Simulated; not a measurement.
# Cu4Cr2, a composed functional: a self-consistent calculation at fixed positions

Program: an electronic-structure code (development build), plane waves with its own PAW datasets. The cell is a known structure type with other elements put in, at an estimated volume. It was generated, and needn't be a real material.

## Input

Lengths are in Å, energies in eV and positions fractional. Keys for the starting density, mixing and convergence are left out.

```yaml
crystal:
  lattice:
    - [0.0, 3.39187824, 3.39187824]
    - [3.39187824, 0.0, 3.39187824]
    - [3.39187824, 3.39187824, 0.0]
  atoms:
    - { symbol: Cu, position: [0.0, 0.0, 0.0], spin: 1.0 }
    - { symbol: Cu, position: [0.5, 0.0, 0.0], spin: -1.0 }
    - { symbol: Cu, position: [0.0, 0.0, 0.5], spin: 1.0 }
    - { symbol: Cu, position: [0.0, 0.5, 0.0], spin: -1.0 }
    - { symbol: Cr, position: [0.375, 0.375, 0.375], spin: 3.0 }
    - { symbol: Cr, position: [0.625, 0.625, 0.625], spin: -3.0 }
kpoints:
  mp_grid: { grid: [3, 3, 3], shift: [0, 0, 0] }
magnetization:
  spin_polarized: true
scf:
  occupations: { method: fermi_dirac, width: 0.0361 }
hamiltonian:
  pseudopotentials: { kind: paw }
  xc: { exchange: pbe, correlation: pbe, exx: { coeff: 0.101 } }
basis:
  ecutwfc: 420
```

## Result

The hybrid ran on the mesh above. Its free energy and density were then corrected to a 5×5×5 mesh, by adding the change that a PBE run showed between the two meshes.

- Free energy: -33252.7001 eV per cell, -5542.1167 eV per atom (its zero depends on the PAW datasets)
- Valence electrons: 104
- k-points at the start of the run: 8
- Spin: collinear
- Total spin moment of the cell: about 0.2 μB

Electrons near each atom are the smooth valence density's integral over a sphere (radii in Å: Cu 1.40, Cr 1.40). The spheres may overlap, only waves up to 11 Å⁻¹ are summed, and the values aren't ionic charges. The spin moments are the program's own, from other spheres that don't overlap.

| Atom | Electrons | Spin moment, μB |
|---|---|---|
| Cu 1 | 18.99 | 0.04 |
| Cu 2 | 18.99 | 0.02 |
| Cu 3 | 18.99 | 0.04 |
| Cu 4 | 18.99 | 0.02 |
| Cr 5 | 13.15 | 3.70 |
| Cr 6 | 13.15 | -3.67 |

Long-wave Fourier components of the smooth valence density, as its integral over the cell times exp(-iG·r), in electrons:

| h k l | d, Å | Re | Im |
|---|---|---|---|
| 0 0 1 | 3.917 | 16.8 | 0.00 |
| 0 1 0 | 3.917 | 16.8 | 0.00 |
| 1 0 0 | 3.917 | 16.8 | 0.00 |
| 1 1 1 | 3.917 | -16.8 | 0.00 |
| 0 1 -1 | 2.398 | 15.9 | 0.00 |
| 1 0 -1 | 2.398 | 15.9 | 0.00 |
| 1 1 2 | 2.398 | -15.9 | 0.00 |
| 1 -1 0 | 2.398 | 15.9 | 0.00 |
| 1 2 1 | 2.398 | -15.9 | 0.00 |
| 2 1 1 | 2.398 | -15.9 | 0.00 |
| 0 1 2 | 2.045 | 32.8 | 0.00 |
| 0 2 1 | 2.045 | 32.8 | 0.00 |
| 1 0 2 | 2.045 | 32.8 | 0.00 |
| 1 1 -1 | 2.045 | -32.8 | 0.00 |

This state isn't known to be the ground state.
